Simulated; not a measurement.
# SnSe3SCu2Hg, a composed functional: a self-consistent calculation at fixed positions

Program: an electronic-structure code (development build), plane waves with its own PAW datasets. The cell is a crystal's, with a point defect. It was generated, and needn't be a real material.

## Input

Lengths are in Å, energies in eV and positions fractional. Keys for the starting density, mixing and convergence are left out.

```yaml
crystal:
  lattice:
    - [0.050548, 5.721799, -0.090859]
    - [5.665738, 0.050548, -0.034118]
    - [2.89156, 2.975164, -5.517812]
  atoms:
    - { symbol: Sn, position: [0.511334, 0.52732, 0.965922] }
    - { symbol: Se, position: [0.364791, 0.383735, 0.714711] }
    - { symbol: Se, position: [0.605818, 0.102062, 0.27182] }
    - { symbol: Se, position: [0.885702, 0.854318, 0.691565] }
    - { symbol: S, position: [0.097342, 0.61829, 0.254264] }
    - { symbol: Cu, position: [0.775613, 0.262812, 0.49396] }
    - { symbol: Cu, position: [0.330647, 0.778904, 0.450893] }
    - { symbol: Hg, position: [0.031116, 0.021063, 0.997205] }
kpoints:
  mp_grid: { grid: [4, 4, 4], shift: [0.0, 0.5, 0.0] }
magnetization:
  spin_polarized: false
scf:
  occupations: { method: fermi_dirac }
  lower_state_search: "off"
hamiltonian:
  pseudopotentials: { kind: paw }
  xc: { exchange: b88, correlation: pbe }
basis:
  ecutwfc: 420
```

## Result

- Free energy: -50512.9146 eV per cell, -6314.1143 eV per atom (its zero depends on the PAW datasets)
- Energy extrapolated to zero smearing: -50512.9123 eV per cell
- Valence electrons: 126
- k-points at the start of the run: 32
- Spin: not polarised

Electrons near each atom are the smooth valence density's integral over a sphere (radii in Å: Sn 1.40, Se 1.40, S 1.32, Cu 1.40, Hg 1.40). The spheres may overlap, only waves up to 11 Å⁻¹ are summed, and the values aren't ionic charges.

| Atom | Electrons |
|---|---|
| Sn 1 | 12.41 |
| Se 2 | 15.44 |
| Se 3 | 15.62 |
| Se 4 | 15.29 |
| S 5 | 5.47 |
| Cu 6 | 18.70 |
| Cu 7 | 19.19 |
| Hg 8 | 18.89 |

Long-wave Fourier components of the smooth valence density, as its integral over the cell times exp(-iG·r), in electrons:

| h k l | d, Å | Re | Im |
|---|---|---|---|
| 0 0 1 | 5.453 | -15.8 | 5.01 |
| 1 0 1 | 5.133 | 13.8 | 1.04 |
| 0 1 1 | 5.051 | -0.20 | -12.8 |
| 0 1 0 | 5.003 | 13.1 | -3.98 |
| 1 0 0 | 4.999 | -6.15 | 4.17 |
| 1 1 1 | 4.060 | -14.2 | -1.48 |
| 1 -1 0 | 3.990 | 1.92 | 5.32 |
| 1 1 2 | 3.306 | 65.2 | -38.9 |
| 1 -1 1 | 3.242 | 47.3 | 37.5 |
| 1 1 0 | 3.209 | 42.4 | 17.1 |
| 1 -1 -1 | 3.199 | 43.0 | -47.7 |
| 1 0 2 | 3.113 | 13.9 | -12.5 |
| 0 1 2 | 3.076 | -1.29 | 1.27 |
| 0 1 -1 | 3.043 | 3.70 | 10.6 |

This state isn't known to be the ground state.
